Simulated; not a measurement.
# Ba2O6NaOs, PBE: a self-consistent calculation at fixed positions

Program: an electronic-structure code (development build), plane waves with its own PAW datasets. The cell is strained, with displaced atoms. It was generated, and needn't be a real material.

## Input

Lengths are in Å, energies in eV and positions fractional. Keys for the starting density, mixing and convergence are left out.

```yaml
crystal:
  lattice:
    - [0.120151, 4.112079, 4.033026]
    - [4.278675, 0.074396, 4.078781]
    - [4.365868, 4.245028, -0.012797]
  atoms:
    - { symbol: Ba, position: [0.195335, 0.243458, 0.234042] }
    - { symbol: Ba, position: [0.789356, 0.694838, 0.763036] }
    - { symbol: O, position: [0.803113, 0.21544, 0.238073] }
    - { symbol: O, position: [0.258545, 0.761779, 0.203127] }
    - { symbol: O, position: [0.229103, 0.823947, 0.764837] }
    - { symbol: O, position: [0.750764, 0.247255, 0.761216] }
    - { symbol: O, position: [0.242726, 0.21779, 0.766733] }
    - { symbol: O, position: [0.761817, 0.801747, 0.238619] }
    - { symbol: Na, position: [0.528868, 0.488955, 0.513505] }
    - { symbol: Os, position: [0.971577, 0.035069, 0.986278] }
kpoints:
  mp_grid: { grid: [4, 4, 4], shift: [0.5, 0.0, 0.5] }
magnetization:
  spin_polarized: false
scf:
  occupations: { method: fermi_dirac }
  lower_state_search: "off"
hamiltonian:
  pseudopotentials: { kind: paw }
  xc: pbe
basis:
  ecutwfc: 420
```

## Result

- Free energy: -28177.7901 eV per cell, -2817.7790 eV per atom (its zero depends on the PAW datasets)
- Energy extrapolated to zero smearing: -28177.7011 eV per cell
- Valence electrons: 81
- k-points at the start of the run: 32
- Spin: not polarised

Electrons near each atom are the smooth valence density's integral over a sphere (radii in Å: Ba 1.40, O 0.95, Na 1.40, Os 1.40). The spheres may overlap, only waves up to 11 Å⁻¹ are summed, and the values aren't ionic charges.

| Atom | Electrons |
|---|---|
| Ba 1 | 7.45 |
| Ba 2 | 7.39 |
| O 3 | 5.74 |
| O 4 | 5.60 |
| O 5 | 5.70 |
| O 6 | 5.75 |
| O 7 | 5.72 |
| O 8 | 5.73 |
| Na 9 | 8.79 |
| Os 10 | 16.26 |

Long-wave Fourier components of the smooth valence density, as the integral over the cell of the density times exp(-iG·r), in electrons:

| h k l | d, Å | Re | Im |
|---|---|---|---|
| 0 0 1 | 4.882 | 9.51 | 1.83 |
| 1 1 1 | 4.860 | 7.59 | 0.54 |
| 0 1 0 | 4.753 | 9.16 | -4.13 |
| 1 0 0 | 4.682 | 10.6 | 3.27 |
| 0 1 1 | 4.258 | 19.2 | -2.55 |
| 1 0 1 | 4.137 | 18.4 | -1.91 |
| 1 1 0 | 4.062 | 19.0 | -6.01 |
| 1 1 2 | 3.043 | 13.5 | 0.68 |
| 1 2 1 | 2.952 | 15.0 | 4.66 |
| 1 0 -1 | 2.927 | 13.1 | -0.08 |
| 0 1 -1 | 2.920 | 12.5 | 0.20 |
| 1 -1 0 | 2.897 | 12.2 | 1.09 |
| 2 1 1 | 2.878 | 10.7 | -1.16 |
| 1 2 2 | 2.588 | 2.79 | 2.39 |

This state isn't known to be the ground state.
